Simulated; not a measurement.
# ErRh, r2SCAN: a self-consistent calculation at fixed positions

Program: an electronic-structure code (development build), plane waves with its own PAW datasets. The cell is a slab in vacuum. It was generated, and needn't be a real material.

## Input

Lengths are in Å, energies in eV and positions fractional. Keys for the starting density, mixing and convergence are left out.

```yaml
crystal:
  lattice:
    - [3.328773, 0.0, 0.0]
    - [-0.028332, 3.42094, 0.0]
    - [0.0, 0.0, 19.11526648]
  atoms:
    - { symbol: Er, position: [0.001406, 0.012098, 0.55532924], spin: 3.0 }
    - { symbol: Rh, position: [0.484692, 0.500203, 0.44467076], spin: 1.0 }
kpoints:
  mp_grid: { grid: [5, 5, 1], shift: [0.0, 0.0, 0.0] }
magnetization:
  spin_polarized: true
scf:
  occupations: { method: methfessel_paxton, width: 0.0109 }
hamiltonian:
  pseudopotentials: { kind: paw }
  xc: r2scan
efield:
  axis: 3
  dipole_correction: true
  amplitude: 0.274
basis:
  ecutwfc: 500
```

## Result

- Free energy: -18512.6563 eV per cell, -9256.3282 eV per atom (its zero depends on the PAW datasets)
- Energy extrapolated to zero smearing: -18512.6563 eV per cell
- Valence electrons: 39
- k-points at the start of the run: 13
- Spin: collinear
- Total spin moment of the cell: about 4.0 μB

Electrons near each atom are the smooth valence density's integral over a sphere (radii in Å: Er 1.40, Rh 1.40). The spheres may overlap, only waves up to 11 Å⁻¹ are summed, and the values aren't ionic charges. The spin moments are the program's own, from other spheres that don't overlap.

| Atom | Electrons | Spin moment, μB |
|---|---|---|
| Er 1 | 19.73 | 2.86 |
| Rh 2 | 15.84 | 0.82 |

Long-wave Fourier components of the smooth valence density, as the integral over the cell of the density times exp(-iG·r), in electrons:

| h k l | d, Å | Re | Im |
|---|---|---|---|
| 0 0 1 | 19.115 | -36.2 | 1.62 |
| 0 0 2 | 9.558 | 28.5 | -2.90 |
| 0 0 3 | 6.372 | -17.7 | 3.66 |
| 0 0 4 | 4.779 | 6.01 | -3.93 |
| 0 0 5 | 3.823 | 4.59 | 3.76 |
| 0 1 0 | 3.421 | 3.55 | -1.16 |
| 0 1 1 | 3.367 | -2.94 | 10.1 |
| 0 1 -1 | 3.367 | -3.73 | -7.99 |
| 1 0 0 | 3.329 | 3.62 | -1.25 |
| 1 0 1 | 3.279 | -3.73 | 10.1 |
| 1 0 -1 | 3.279 | -3.08 | -7.74 |
| 0 1 2 | 3.221 | 1.99 | -17.5 |
| 0 1 -2 | 3.221 | 3.45 | 15.8 |
| 0 0 6 | 3.186 | -12.7 | -3.20 |

This state isn't known to be the ground state. An open f shell has many self-consistent states, and a run often ends in a higher one.
